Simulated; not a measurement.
# Pr2Lu2Se6, a composed functional: a self-consistent calculation at fixed positions

Program: an electronic-structure code (development build), plane waves with its own PAW datasets. The cell matches entry 4338939 of the Crystallography Open Database, at 1.042 times its volume per atom.

## Input

Lengths are in Å, energies in eV and positions fractional. Keys for the starting density, mixing and convergence are left out.

```yaml
crystal:
  lattice:
    - [4.060137, 0.0, 0.0]
    - [2.030069, -6.58713, 0.0]
    - [0.0, 0.0, -10.000313]
  atoms:
    - { symbol: Pr, position: [0.74823, 0.50354, 0.75] }
    - { symbol: Pr, position: [0.25177, 0.49646, 0.25] }
    - { symbol: Lu, position: [0.0, 0.0, 0.0] }
    - { symbol: Lu, position: [0.0, 0.0, 0.5] }
    - { symbol: Se, position: [0.35622, 0.28756, 0.93766] }
    - { symbol: Se, position: [0.64378, 0.71244, 0.43766] }
    - { symbol: Se, position: [0.64378, 0.71244, 0.06234] }
    - { symbol: Se, position: [0.35622, 0.28756, 0.56234] }
    - { symbol: Se, position: [0.08646, 0.82708, 0.75] }
    - { symbol: Se, position: [0.91354, 0.17292, 0.25] }
kpoints:
  mp_grid: { grid: [5, 3, 2], shift: [0.0, 0.5, 0.0] }
magnetization:
  spin_polarized: false
scf:
  occupations: { method: fermi_dirac, width: 0.0117 }
  lower_state_search: "off"
hamiltonian:
  pseudopotentials: { kind: paw }
  xc:
    exchange: { pbe: { weight: 1.0, kappa: 1.119, mu: 0.13 } }
    correlation: pbesol
basis:
  ecutwfc: 420
```

## Result

- Free energy: -75540.0602 eV per cell, -7554.0060 eV per atom (its zero depends on the PAW datasets)
- Energy extrapolated to zero smearing: -75540.0355 eV per cell
- Valence electrons: 172
- k-points at the start of the run: 16
- Spin: not polarised

Electrons near each atom are the smooth valence density's integral over a sphere (radii in Å: Pr 1.40, Lu 1.40, Se 1.40). The spheres may overlap, only waves up to 11 Å⁻¹ are summed, and the values aren't ionic charges.

| Atom | Electrons |
|---|---|
| Pr 1 | 10.32 |
| Pr 2 | 10.32 |
| Lu 3 | 22.80 |
| Lu 4 | 22.80 |
| Se 5 | 15.05 |
| Se 6 | 15.05 |
| Se 7 | 15.05 |
| Se 8 | 15.05 |
| Se 9 | 15.15 |
| Se 10 | 15.15 |

Long-wave Fourier components of the smooth valence density, as its integral over the cell times exp(-iG·r), in electrons:

| h k l | d, Å | Re | Im |
|---|---|---|---|
| 0 1 0 | 6.587 | 24.2 | 0.00 |
| 0 1 1 | 5.501 | -4.50 | 0.00 |
| 0 1 -1 | 5.501 | 4.50 | 0.00 |
| 0 0 2 | 5.000 | 35.6 | 0.00 |
| 0 1 2 | 3.983 | 34.3 | 0.00 |
| 0 1 -2 | 3.983 | 34.3 | 0.00 |
| 1 0 0 | 3.880 | 28.9 | 0.00 |
| 1 1 0 | 3.880 | 28.9 | 0.00 |
| 1 0 1 | 3.617 | 13.3 | 0.00 |
| 1 0 -1 | 3.617 | -13.3 | 0.00 |
| 1 1 1 | 3.617 | -13.3 | 0.00 |
| 1 1 -1 | 3.617 | 13.3 | 0.00 |
| 0 2 0 | 3.294 | -5.66 | 0.00 |
| 0 2 1 | 3.128 | -25.7 | 0.00 |

This state isn't known to be the ground state.
